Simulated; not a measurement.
# Pd2Ga2Cl8, r2SCAN: a self-consistent calculation at fixed positions

Program: an electronic-structure code (development build), plane waves with its own PAW datasets. The cell is a known structure type with other elements put in, at an estimated volume. It was generated, and needn't be a real material.

## Input

Lengths are in Å, energies in eV and positions fractional. Keys for the starting density, mixing and convergence are left out.

```yaml
crystal:
  lattice:
    - [5.466893, 0.0, 0.0]
    - [0.0, 5.466893, 0.0]
    - [0.0, 0.0, 10.304355]
  atoms:
    - { symbol: Pd, position: [0.0, 0.0, 0.5] }
    - { symbol: Pd, position: [0.0, 0.0, 0.0] }
    - { symbol: Ga, position: [0.0, 0.5, 0.25] }
    - { symbol: Ga, position: [0.5, 0.0, 0.75] }
    - { symbol: Cl, position: [0.2329, 0.26724, 0.37595] }
    - { symbol: Cl, position: [0.26724, 0.7671, 0.62405] }
    - { symbol: Cl, position: [0.7671, 0.73276, 0.37595] }
    - { symbol: Cl, position: [0.73276, 0.2329, 0.62405] }
    - { symbol: Cl, position: [0.2329, 0.73276, 0.12405] }
    - { symbol: Cl, position: [0.26724, 0.2329, 0.87595] }
    - { symbol: Cl, position: [0.7671, 0.26724, 0.12405] }
    - { symbol: Cl, position: [0.73276, 0.7671, 0.87595] }
kpoints:
  mp_grid: { grid: [4, 4, 2], shift: [0.0, 0.0, 0.5] }
magnetization:
  spin_polarized: false
scf:
  occupations: { method: gaussian, width: 0.0127 }
  lower_state_search: "off"
hamiltonian:
  pseudopotentials: { kind: paw }
  xc: r2scan
basis:
  ecutwfc: 500
```

## Result

- Free energy: -30229.2094 eV per cell, -2519.1008 eV per atom (its zero depends on the PAW datasets)
- Energy extrapolated to zero smearing: -30229.2073 eV per cell
- Valence electrons: 118
- k-points at the start of the run: 6
- Spin: not polarised

Electrons near each atom are the smooth valence density's integral over a sphere (radii in Å: Pd 1.40, Ga 1.40, Cl 1.28). The spheres may overlap, only waves up to 11 Å⁻¹ are summed, and the values aren't ionic charges.

| Atom | Electrons |
|---|---|
| Pd 1 | 17.43 |
| Pd 2 | 17.43 |
| Ga 3 | 12.33 |
| Ga 4 | 12.33 |
| Cl 5 | 6.30 |
| Cl 6 | 6.30 |
| Cl 7 | 6.30 |
| Cl 8 | 6.30 |
| Cl 9 | 6.30 |
| Cl 10 | 6.30 |
| Cl 11 | 6.30 |
| Cl 12 | 6.30 |

Long-wave Fourier components of the smooth valence density, as its integral over the cell times exp(-iG·r), in electrons:

| h k l | d, Å | Re | Im |
|---|---|---|---|
| 0 1 0 | 5.467 | 31.0 | 0.00 |
| 1 0 0 | 5.467 | 31.0 | 0.00 |
| 0 0 2 | 5.152 | 8.95 | 0.00 |
| 0 1 1 | 4.829 | 0.00 | 24.8 |
| 0 1 -1 | 4.829 | 0.00 | -24.8 |
| 1 0 1 | 4.829 | 0.00 | -24.8 |
| 1 0 -1 | 4.829 | 0.00 | 24.8 |
| 1 1 0 | 3.866 | 6.92 | 0.00 |
| 1 -1 0 | 3.866 | 6.92 | 0.00 |
| 0 1 2 | 3.749 | 26.8 | 0.00 |
| 0 1 -2 | 3.749 | 26.8 | 0.00 |
| 1 0 2 | 3.749 | 26.8 | 0.00 |
| 1 0 -2 | 3.749 | 26.8 | 0.00 |
| 1 1 2 | 3.092 | 42.1 | -28.7 |

This state isn't known to be the ground state.
